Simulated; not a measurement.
# TiAl15P16, r2SCAN: a self-consistent calculation at fixed positions

Program: an electronic-structure code (development build), plane waves with its own PAW datasets. The cell is a crystal's, with a point defect. It was generated, and needn't be a real material.

## Input

Lengths are in Å, energies in eV and positions fractional. Keys for the starting density, mixing and convergence are left out.

```yaml
crystal:
  lattice:
    - [-5.50811921, 5.50811921, 5.50811921]
    - [5.50811921, -5.50811921, 5.50811921]
    - [5.50811921, 5.50811921, -5.50811921]
  atoms:
    - { symbol: Ti, position: [0.0, 0.0, 0.0], spin: 2.0 }
    - { symbol: Al, position: [0.0, 0.25, 0.75] }
    - { symbol: Al, position: [0.0, 0.5, 0.5] }
    - { symbol: Al, position: [0.0, 0.75, 0.25] }
    - { symbol: Al, position: [0.25, 0.0, 0.75] }
    - { symbol: Al, position: [0.25, 0.25, 0.5] }
    - { symbol: Al, position: [0.25, 0.5, 0.25] }
    - { symbol: Al, position: [0.25, 0.75, 0.0] }
    - { symbol: Al, position: [0.5, 0.0, 0.5] }
    - { symbol: Al, position: [0.5, 0.25, 0.25] }
    - { symbol: Al, position: [0.5, 0.5, 0.0] }
    - { symbol: Al, position: [0.5, 0.75, 0.75] }
    - { symbol: Al, position: [0.75, 0.0, 0.25] }
    - { symbol: Al, position: [0.75, 0.25, 0.0] }
    - { symbol: Al, position: [0.75, 0.5, 0.75] }
    - { symbol: Al, position: [0.75, 0.75, 0.5] }
    - { symbol: P, position: [0.25, 0.25, 0.25] }
    - { symbol: P, position: [0.25, 0.5, 0.0] }
    - { symbol: P, position: [0.25, 0.75, 0.75] }
    - { symbol: P, position: [0.25, 0.0, 0.5] }
    - { symbol: P, position: [0.5, 0.25, 0.0] }
    - { symbol: P, position: [0.5, 0.5, 0.75] }
    - { symbol: P, position: [0.5, 0.75, 0.5] }
    - { symbol: P, position: [0.5, 0.0, 0.25] }
    - { symbol: P, position: [0.75, 0.25, 0.75] }
    - { symbol: P, position: [0.75, 0.5, 0.5] }
    - { symbol: P, position: [0.75, 0.75, 0.25] }
    - { symbol: P, position: [0.75, 0.0, 0.0] }
    - { symbol: P, position: [0.0, 0.25, 0.5] }
    - { symbol: P, position: [0.0, 0.5, 0.25] }
    - { symbol: P, position: [0.0, 0.75, 0.0] }
    - { symbol: P, position: [0.0, 0.0, 0.75] }
kpoints:
  mp_grid: { grid: [3, 3, 3], shift: [0.0, 0.0, 0.0] }
magnetization:
  spin_polarized: true
scf:
  occupations: { method: gaussian, width: 0.0196 }
hamiltonian:
  pseudopotentials: { kind: paw }
  xc: r2scan
basis:
  ecutwfc: 500
total_charge: -1
```

## Result

- Free energy: -22773.5319 eV per cell, -711.6729 eV per atom (its zero depends on the PAW datasets)
- Energy extrapolated to zero smearing: -22773.5310 eV per cell
- Valence electrons: 138
- k-points at the start of the run: 4
- Spin: collinear
- Total spin moment of the cell: about 2.0 μB

Electrons near each atom are the smooth valence density's integral over a sphere (radii in Å: Ti 1.40, Al 1.40, P 1.39). The spheres may overlap, only waves up to 11 Å⁻¹ are summed, and the values aren't ionic charges. The spin moments are the program's own, from other spheres that don't overlap.

| Atom | Electrons | Spin moment, μB |
|---|---|---|
| Ti 1 | 11.16 | 1.10 |
| Al 2 | 2.27 | 0.01 |
| Al 3 | 2.27 | 0.00 |
| Al 4 | 2.27 | 0.01 |
| Al 5 | 2.27 | 0.01 |
| Al 6 | 2.27 | 0.01 |
| Al 7 | 2.27 | 0.01 |
| Al 8 | 2.27 | 0.01 |
| Al 9 | 2.27 | 0.00 |
| Al 10 | 2.27 | 0.01 |
| Al 11 | 2.27 | 0.00 |
| Al 12 | 2.27 | 0.01 |
| Al 13 | 2.27 | 0.01 |
| Al 14 | 2.27 | 0.01 |
| Al 15 | 2.27 | 0.01 |
| Al 16 | 2.27 | 0.01 |
| P 17 | 4.82 | -0.01 |
| P 18 | 4.78 | 0.00 |
| P 19 | 4.78 | 0.00 |
| P 20 | 4.78 | 0.00 |
| P 21 | 4.78 | 0.00 |
| P 22 | 4.78 | 0.00 |
| P 23 | 4.78 | 0.00 |
| P 24 | 4.78 | 0.00 |
| P 25 | 4.78 | 0.00 |
| P 26 | 4.78 | 0.00 |
| P 27 | 4.78 | 0.00 |
| P 28 | 4.82 | -0.01 |
| P 29 | 4.78 | 0.00 |
| P 30 | 4.78 | 0.00 |
| P 31 | 4.82 | -0.01 |
| P 32 | 4.82 | -0.01 |

Long-wave Fourier components of the smooth valence density, as its integral over the cell times exp(-iG·r), in electrons:

| h k l | d, Å | Re | Im |
|---|---|---|---|
| 0 0 1 | 7.790 | 8.70 | 0.00 |
| 0 1 0 | 7.790 | 8.70 | 0.00 |
| 0 1 -1 | 7.790 | 8.70 | 0.00 |
| 1 0 0 | 7.790 | 8.70 | 0.00 |
| 1 0 -1 | 7.790 | 8.70 | 0.00 |
| 1 -1 0 | 7.790 | 8.70 | 0.00 |
| 1 1 -1 | 5.508 | 8.29 | 0.00 |
| 1 -1 1 | 5.508 | 8.29 | 0.00 |
| 1 -1 -1 | 5.508 | 8.29 | 0.00 |
| 0 1 1 | 4.497 | 7.99 | 0.10 |
| 0 1 -2 | 4.497 | 7.99 | 0.10 |
| 0 2 -1 | 4.497 | 7.99 | -0.10 |
| 1 0 1 | 4.497 | 7.99 | 0.10 |
| 1 0 -2 | 4.497 | 7.99 | 0.10 |

This state isn't known to be the ground state.
